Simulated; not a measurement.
# Be2Ag, a composed functional: a self-consistent calculation at fixed positions

Program: an electronic-structure code (development build), plane waves with its own PAW datasets. The cell is a known structure type with other elements put in, then strained and with its atoms displaced. It was generated, and needn't be a real material.

## Input

Lengths are in Å, energies in eV and positions fractional. Keys for the starting density, mixing and convergence are left out.

```yaml
crystal:
  lattice:
    - [-0.005113, 2.708187, 2.728704]
    - [2.752946, -0.028242, 2.751833]
    - [2.767596, 2.745967, -0.042892]
  atoms:
    - { symbol: Be, position: [0.219113, 0.234147, 0.275216] }
    - { symbol: Be, position: [0.765837, 0.710956, 0.726341] }
    - { symbol: Ag, position: [0.999711, 0.026891, 0.969618] }
kpoints:
  mp_grid: { grid: [4, 4, 3], shift: [0, 0, 0] }
magnetization:
  spin_polarized: false
scf:
  occupations: { method: fermi_dirac }
hamiltonian:
  pseudopotentials: { kind: paw }
  xc:
    exchange: hjs_pbesol
    correlation: pbesol
    exx: { coeff: 0.277, omega: 0.265 }
basis:
  ecutwfc: 420
```

## Result

The hybrid ran on the mesh above. Its free energy and density were then corrected to a 6×6×6 mesh, by adding the change that a PBEsol run showed between the two meshes.

- Free energy: -7726.8563 eV per cell, -2575.6188 eV per atom (its zero depends on the PAW datasets)
- Valence electrons: 23
- k-points at the start of the run: 26
- Spin: not polarised

Electrons near each atom are the smooth valence density's integral over a sphere (radii in Å: Be 1.31, Ag 1.40). The spheres may overlap, only waves up to 11 Å⁻¹ are summed, and the values aren't ionic charges.

| Atom | Electrons |
|---|---|
| Be 1 | 1.84 |
| Be 2 | 1.85 |
| Ag 3 | 18.47 |

Long-wave Fourier components of the smooth valence density, as its integral over the cell times exp(-iG·r), in electrons:

| h k l | d, Å | Re | Im |
|---|---|---|---|
| 0 0 1 | 3.218 | 12.7 | 2.53 |
| 0 1 0 | 3.196 | 12.8 | -2.28 |
| 1 0 0 | 3.160 | 13.2 | 0.03 |
| 1 1 1 | 3.152 | 13.1 | 0.30 |
| 0 1 1 | 2.763 | 11.1 | 0.12 |
| 1 1 0 | 2.761 | 10.9 | -2.17 |
| 1 0 1 | 2.741 | 10.8 | 2.24 |
| 0 1 -1 | 1.969 | 7.54 | -2.83 |
| 1 0 -1 | 1.960 | 7.89 | -1.51 |
| 1 1 2 | 1.949 | 7.78 | 1.71 |
| 1 2 1 | 1.946 | 7.86 | -1.14 |
| 1 -1 0 | 1.942 | 7.82 | 1.35 |
| 2 1 1 | 1.922 | 7.84 | 0.21 |
| 1 1 -1 | 1.679 | 5.84 | -2.21 |

This state isn't known to be the ground state.
